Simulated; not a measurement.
# In2O2, a composed functional: a self-consistent calculation at fixed positions

Program: an electronic-structure code (development build), plane waves with its own PAW datasets. The cell is a known structure type with other elements put in, then strained and with its atoms displaced. It was generated, and needn't be a real material.

## Input

Lengths are in Å, energies in eV and positions fractional. Keys for the starting density, mixing and convergence are left out.

```yaml
crystal:
  lattice:
    - [1.747643, 2.959594, -0.009238]
    - [-1.595417, 2.871706, 0.024179]
    - [-0.114916, -1.927201, 6.57195]
  atoms:
    - { symbol: In, position: [0.044459, 0.032274, 0.024269] }
    - { symbol: O, position: [0.132648, 0.078007, 0.34034] }
    - { symbol: O, position: [0.88297, 0.877325, 0.684562] }
    - { symbol: In, position: [0.557097, 0.507808, 0.502348] }
kpoints:
  mp_grid: { grid: [4, 4, 2], shift: [0, 0, 0] }
magnetization:
  spin_polarized: false
scf:
  occupations: { method: gaussian, width: 0.0318 }
hamiltonian:
  pseudopotentials: { kind: paw }
  xc:
    exchange: pbe
    correlation: pbe
    exx: { coeff: 0.467, omega: 0.171 }
basis:
  ecutwfc: 420
```

## Result

The hybrid ran on the mesh above. Its free energy and density were then corrected to a 6×6×3 mesh, by adding the change that a PBE run showed between the two meshes.

- Free energy: -12343.8708 eV per cell, -3085.9677 eV per atom (its zero depends on the PAW datasets)
- Valence electrons: 38
- k-points at the start of the run: 20
- Spin: not polarised

Electrons near each atom are the smooth valence density's integral over a sphere (radii in Å: In 1.40, O 0.95). The spheres may overlap, only waves up to 11 Å⁻¹ are summed, and the values aren't ionic charges.

| Atom | Electrons |
|---|---|
| In 1 | 11.36 |
| O 2 | 5.78 |
| O 3 | 5.70 |
| In 4 | 11.52 |

Long-wave Fourier components of the smooth valence density, as its integral over the cell times exp(-iG·r), in electrons:

| h k l | d, Å | Re | Im |
|---|---|---|---|
| 0 0 1 | 6.576 | -5.40 | -1.08 |
| 0 0 2 | 3.288 | 10.6 | -1.89 |
| 1 0 0 | 2.925 | 6.48 | 0.23 |
| 1 1 -1 | 2.879 | 7.09 | 1.61 |
| 1 0 -1 | 2.851 | 16.4 | -3.25 |
| 0 1 0 | 2.813 | 6.77 | -0.12 |
| 1 1 0 | 2.798 | 14.0 | -5.95 |
| 0 1 -1 | 2.709 | 14.8 | -0.33 |
| 1 0 1 | 2.525 | 4.18 | -4.08 |
| 1 1 -2 | 2.502 | 5.16 | -5.27 |
| 0 1 1 | 2.478 | 5.09 | -3.04 |
| 1 0 -2 | 2.387 | -7.13 | 1.33 |
| 1 1 1 | 2.350 | -7.76 | -1.19 |
| 0 1 -2 | 2.280 | -6.59 | -1.30 |

This state isn't known to be the ground state.
